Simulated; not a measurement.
# F6SiBa, PBE: a self-consistent calculation at fixed positions

Program: an electronic-structure code (development build), plane waves with its own PAW datasets. The cell matches entry 1530106 of the Crystallography Open Database, at 0.989 times its volume per atom.

## Input

Lengths are in Å, energies in eV and positions fractional. Keys for the starting density, mixing and convergence are left out.

```yaml
crystal:
  lattice:
    - [3.581748, 2.067928, 2.330034]
    - [-3.581748, 2.067928, 2.330034]
    - [0.0, -4.135845, 2.330034]
  atoms:
    - { symbol: F, position: [0.2515, 0.9227, 0.2515] }
    - { symbol: F, position: [0.2515, 0.2515, 0.9227] }
    - { symbol: F, position: [0.9227, 0.2515, 0.2515] }
    - { symbol: F, position: [0.7485, 0.0773, 0.7485] }
    - { symbol: F, position: [0.0773, 0.7485, 0.7485] }
    - { symbol: F, position: [0.7485, 0.7485, 0.0773] }
    - { symbol: Si, position: [0.0, 0.0, 0.0] }
    - { symbol: Ba, position: [0.5, 0.5, 0.5] }
kpoints:
  mp_grid: { grid: [4, 4, 4], shift: [0.0, 0.0, 0.0] }
magnetization:
  spin_polarized: false
scf:
  occupations: { method: fermi_dirac }
  lower_state_search: "off"
hamiltonian:
  pseudopotentials: { kind: paw }
  xc: pbe
basis:
  ecutwfc: 420
```

## Result

- Free energy: -11446.9517 eV per cell, -1430.8690 eV per atom (its zero depends on the PAW datasets)
- Energy extrapolated to zero smearing: -11446.9517 eV per cell
- Valence electrons: 56
- k-points at the start of the run: 13
- Spin: not polarised

Electrons near each atom are the smooth valence density's integral over a sphere (radii in Å: F 0.96, Si 1.40, Ba 1.40). The spheres may overlap, only waves up to 11 Å⁻¹ are summed, and the values aren't ionic charges.

| Atom | Electrons |
|---|---|
| F 1 | 6.82 |
| F 2 | 6.82 |
| F 3 | 6.82 |
| F 4 | 6.82 |
| F 5 | 6.82 |
| F 6 | 6.82 |
| Si 7 | 8.24 |
| Ba 8 | 7.31 |

Long-wave Fourier components of the smooth valence density, as its integral over the cell times exp(-iG·r), in electrons:

| h k l | d, Å | Re | Im |
|---|---|---|---|
| 0 0 1 | 4.640 | 7.09 | 0.00 |
| 0 1 0 | 4.640 | 7.09 | 0.00 |
| 1 0 0 | 4.640 | 7.09 | 0.00 |
| 1 -1 0 | 3.582 | 6.42 | 0.00 |
| 0 1 -1 | 3.582 | 6.42 | 0.00 |
| 1 0 -1 | 3.582 | 6.42 | 0.00 |
| 0 1 1 | 3.045 | 3.48 | 0.00 |
| 1 0 1 | 3.045 | 3.48 | 0.00 |
| 1 1 0 | 3.045 | 3.48 | 0.00 |
| 1 1 -1 | 2.835 | 7.08 | 0.00 |
| 1 -1 1 | 2.835 | 7.08 | 0.00 |
| 1 -1 -1 | 2.835 | 7.08 | 0.00 |
| 1 1 1 | 2.330 | -26.5 | 0.00 |
| 0 0 2 | 2.320 | -11.1 | 0.00 |

This state isn't known to be the ground state.
